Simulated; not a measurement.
# MnLa, PBE: a self-consistent calculation at fixed positions

Program: an electronic-structure code (development build), plane waves with its own PAW datasets. The cell is a known structure type with other elements put in, then strained and with its atoms displaced. It was generated, and needn't be a real material.

## Input

Lengths are in Å, energies in eV and positions fractional. Keys for the starting density, mixing and convergence are left out.

```yaml
crystal:
  lattice:
    - [3.881257, 0.000217, -0.000128]
    - [0.000217, 3.881291, 0.001025]
    - [-0.000128, 0.001025, 3.881134]
  atoms:
    - { symbol: Mn, position: [0.985679, 0.989112, 0.013301] }
    - { symbol: La, position: [0.499782, 0.477263, 0.534013] }
kpoints:
  mp_grid: { grid: [5, 5, 5], shift: [0.5, 0.5, 0.5] }
magnetization:
  spin_polarized: false
scf:
  occupations: { method: fermi_dirac }
  lower_state_search: "off"
hamiltonian:
  pseudopotentials: { kind: paw }
  xc: pbe
basis:
  ecutwfc: 420
```

## Result

- Free energy: -10146.8140 eV per cell, -5073.4070 eV per atom (its zero depends on the PAW datasets)
- Energy extrapolated to zero smearing: -10146.6847 eV per cell
- Valence electrons: 26
- k-points at the start of the run: 63
- Spin: not polarised

Electrons near each atom are the smooth valence density's integral over a sphere (radii in Å: Mn 1.40, La 1.40). The spheres may overlap, only waves up to 11 Å⁻¹ are summed, and the values aren't ionic charges.

| Atom | Electrons |
|---|---|
| Mn 1 | 14.02 |
| La 2 | 8.17 |

Long-wave Fourier components of the smooth valence density, as its integral over the cell times exp(-iG·r), in electrons:

| h k l | d, Å | Re | Im |
|---|---|---|---|
| 0 1 0 | 3.881 | 6.20 | -0.01 |
| 1 0 0 | 3.881 | 6.12 | 1.07 |
| 0 0 1 | 3.881 | 6.26 | 0.24 |
| 0 1 1 | 2.745 | 13.1 | -0.38 |
| 1 1 0 | 2.745 | 13.0 | 2.03 |
| 1 0 -1 | 2.744 | 12.9 | 2.40 |
| 1 0 1 | 2.744 | 13.1 | -0.64 |
| 1 -1 0 | 2.744 | 13.1 | -0.26 |
| 0 1 -1 | 2.744 | 12.8 | 2.64 |
| 1 1 1 | 2.241 | 6.16 | 0.77 |
| 1 -1 -1 | 2.241 | 6.13 | 0.72 |
| 1 1 -1 | 2.241 | 6.07 | 1.24 |
| 1 -1 1 | 2.240 | 6.29 | 0.23 |
| 0 2 0 | 1.941 | 8.41 | 1.34 |

This state isn't known to be the ground state.
